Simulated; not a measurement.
# H4O4Pb4Br4, a composed functional: a self-consistent calculation at fixed positions

Program: an electronic-structure code (development build), plane waves with its own PAW datasets. The cell matches entry 1521754 of the Crystallography Open Database, at 0.991 times its volume per atom.

## Input

Lengths are in Å, energies in eV and positions fractional. Keys for the starting density, mixing and convergence are left out.

```yaml
crystal:
  lattice:
    - [7.367153, 0.0, 0.0]
    - [0.0, 4.075086, 0.0]
    - [0.0, 0.0, 9.989244]
  atoms:
    - { symbol: H, position: [0.2985, 0.25, 0.3863] }
    - { symbol: H, position: [0.2015, 0.75, 0.8863] }
    - { symbol: H, position: [0.7985, 0.25, 0.1137] }
    - { symbol: H, position: [0.7015, 0.75, 0.6137] }
    - { symbol: O, position: [0.379, 0.25, 0.4617] }
    - { symbol: O, position: [0.121, 0.75, 0.9617] }
    - { symbol: O, position: [0.879, 0.25, 0.0383] }
    - { symbol: O, position: [0.621, 0.75, 0.5383] }
    - { symbol: Pb, position: [0.1941, 0.25, 0.0832] }
    - { symbol: Pb, position: [0.3059, 0.75, 0.5832] }
    - { symbol: Pb, position: [0.6941, 0.25, 0.4168] }
    - { symbol: Pb, position: [0.8059, 0.75, 0.9168] }
    - { symbol: Br, position: [0.0536, 0.75, 0.32] }
    - { symbol: Br, position: [0.4464, 0.25, 0.82] }
    - { symbol: Br, position: [0.5536, 0.75, 0.18] }
    - { symbol: Br, position: [0.9464, 0.25, 0.68] }
kpoints:
  mp_grid: { grid: [3, 5, 2], shift: [0.5, 0.5, 0.5] }
magnetization:
  spin_polarized: false
scf:
  occupations: { method: fermi_dirac }
  lower_state_search: "off"
hamiltonian:
  pseudopotentials: { kind: paw }
  xc: { exchange: r2scan, correlation: pbesol }
basis:
  ecutwfc: 500
```

## Result

- Free energy: -61291.2267 eV per cell, -3830.7017 eV per atom (its zero depends on the PAW datasets)
- Energy extrapolated to zero smearing: -61291.2267 eV per cell
- Valence electrons: 112
- k-points at the start of the run: 6
- Spin: not polarised

Electrons near each atom are the smooth valence density's integral over a sphere (radii in Å: H 0.66, O 0.95, Pb 1.40, Br 1.40). The spheres may overlap, only waves up to 11 Å⁻¹ are summed, and the values aren't ionic charges.

| Atom | Electrons |
|---|---|
| H 1 | 1.08 |
| H 2 | 1.08 |
| H 3 | 1.08 |
| H 4 | 1.08 |
| O 5 | 5.89 |
| O 6 | 5.89 |
| O 7 | 5.89 |
| O 8 | 5.89 |
| Pb 9 | 11.80 |
| Pb 10 | 11.80 |
| Pb 11 | 11.80 |
| Pb 12 | 11.80 |
| Br 13 | 6.11 |
| Br 14 | 6.11 |
| Br 15 | 6.11 |
| Br 16 | 6.11 |

Long-wave Fourier components of the smooth valence density, as its integral over the cell times exp(-iG·r), in electrons:

| h k l | d, Å | Re | Im |
|---|---|---|---|
| 1 0 1 | 5.929 | 21.1 | 0.00 |
| 1 0 -1 | 5.929 | 21.1 | 0.00 |
| 0 0 2 | 4.995 | 28.0 | 0.00 |
| 1 0 2 | 4.134 | -17.6 | 0.00 |
| 1 0 -2 | 4.134 | 17.6 | 0.00 |
| 0 1 1 | 3.773 | -9.78 | 0.00 |
| 0 1 -1 | 3.773 | 9.78 | 0.00 |
| 2 0 0 | 3.684 | -15.8 | 0.00 |
| 2 0 1 | 3.456 | -13.6 | 0.00 |
| 2 0 -1 | 3.456 | 13.6 | 0.00 |
| 1 1 1 | 3.358 | -14.3 | 0.00 |
| 1 1 -1 | 3.358 | -14.3 | 0.00 |
| 1 -1 1 | 3.358 | 14.3 | 0.00 |
| 1 -1 -1 | 3.358 | 14.3 | 0.00 |

This state isn't known to be the ground state.
